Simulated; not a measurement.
# Mn2Se4Cs4, r2SCAN: a self-consistent calculation at fixed positions

Program: an electronic-structure code (development build), plane waves with its own PAW datasets. The cell is strained, with displaced atoms. It was generated, and needn't be a real material. It carries a charge of -1 e.

## Input

Lengths are in Å, energies in eV and positions fractional. Keys for the starting density, mixing and convergence are left out.

```yaml
crystal:
  lattice:
    - [-0.005506, -6.6e-05, 6.806442]
    - [7.720176, 0.000573, -0.006251]
    - [3.863382, 7.290619, -3.406417]
  atoms:
    - { symbol: Mn, position: [0.237062, 0.017532, 0.983063] }
    - { symbol: Mn, position: [0.738696, 0.998338, 0.003178] }
    - { symbol: Se, position: [0.895676, 0.250655, 0.820533] }
    - { symbol: Se, position: [0.102638, 0.709759, 0.204391] }
    - { symbol: Se, position: [0.600311, 0.069101, 0.195727] }
    - { symbol: Se, position: [0.396979, 0.870085, 0.821047] }
    - { symbol: Cs, position: [0.178025, 0.208175, 0.301882] }
    - { symbol: Cs, position: [0.869031, 0.792817, 0.72833] }
    - { symbol: Cs, position: [0.345032, 0.496112, 0.673857] }
    - { symbol: Cs, position: [0.633361, 0.512721, 0.28305] }
kpoints:
  mp_grid: { grid: [3, 3, 3], shift: [0.0, 0.0, 0.0] }
magnetization:
  spin_polarized: false
scf:
  occupations: { method: methfessel_paxton, width: 0.0912 }
  lower_state_search: "off"
hamiltonian:
  pseudopotentials: { kind: paw }
  xc: r2scan
total_charge: -1
basis:
  ecutwfc: 500
```

## Result

- Free energy: -52462.1127 eV per cell, -5246.2113 eV per atom (its zero depends on the PAW datasets)
- Energy extrapolated to zero smearing: -52462.1123 eV per cell
- Valence electrons: 131
- k-points at the start of the run: 14
- Spin: not polarised

Electrons near each atom are the smooth valence density's integral over a sphere (radii in Å: Mn 1.40, Se 1.40, Cs 1.40). The spheres may overlap, only waves up to 11 Å⁻¹ are summed, and the values aren't ionic charges.

| Atom | Electrons |
|---|---|
| Mn 1 | 14.15 |
| Mn 2 | 14.17 |
| Se 3 | 15.11 |
| Se 4 | 15.04 |
| Se 5 | 15.06 |
| Se 6 | 15.02 |
| Cs 7 | 6.70 |
| Cs 8 | 6.70 |
| Cs 9 | 6.70 |
| Cs 10 | 6.70 |

Long-wave Fourier components of the smooth valence density, as the integral over the cell of the density times exp(-iG·r), in electrons:

| h k l | d, Å | Re | Im |
|---|---|---|---|
| 0 0 1 | 7.290 | 42.1 | -0.57 |
| 0 1 1 | 6.823 | 38.6 | 2.12 |
| 0 1 0 | 6.822 | 37.2 | 3.21 |
| 1 0 -1 | 6.168 | -0.04 | 0.57 |
| 1 0 0 | 6.168 | -0.82 | -1.82 |
| 1 -1 -1 | 5.110 | 0.14 | 0.99 |
| 1 1 0 | 5.101 | 3.36 | 1.53 |
| 1 -1 -2 | 4.184 | 26.5 | 0.91 |
| 1 -1 0 | 4.184 | -26.9 | 6.34 |
| 1 1 1 | 4.180 | 30.9 | 4.03 |
| 1 1 -1 | 4.180 | -30.1 | -10.8 |
| 0 1 2 | 4.113 | 26.8 | -0.54 |
| 0 1 -1 | 4.113 | 31.5 | -1.81 |
| 1 0 -2 | 3.955 | -3.30 | -2.38 |

This state isn't known to be the ground state. Spin polarisation was switched off, and a magnetic state may lie much lower.
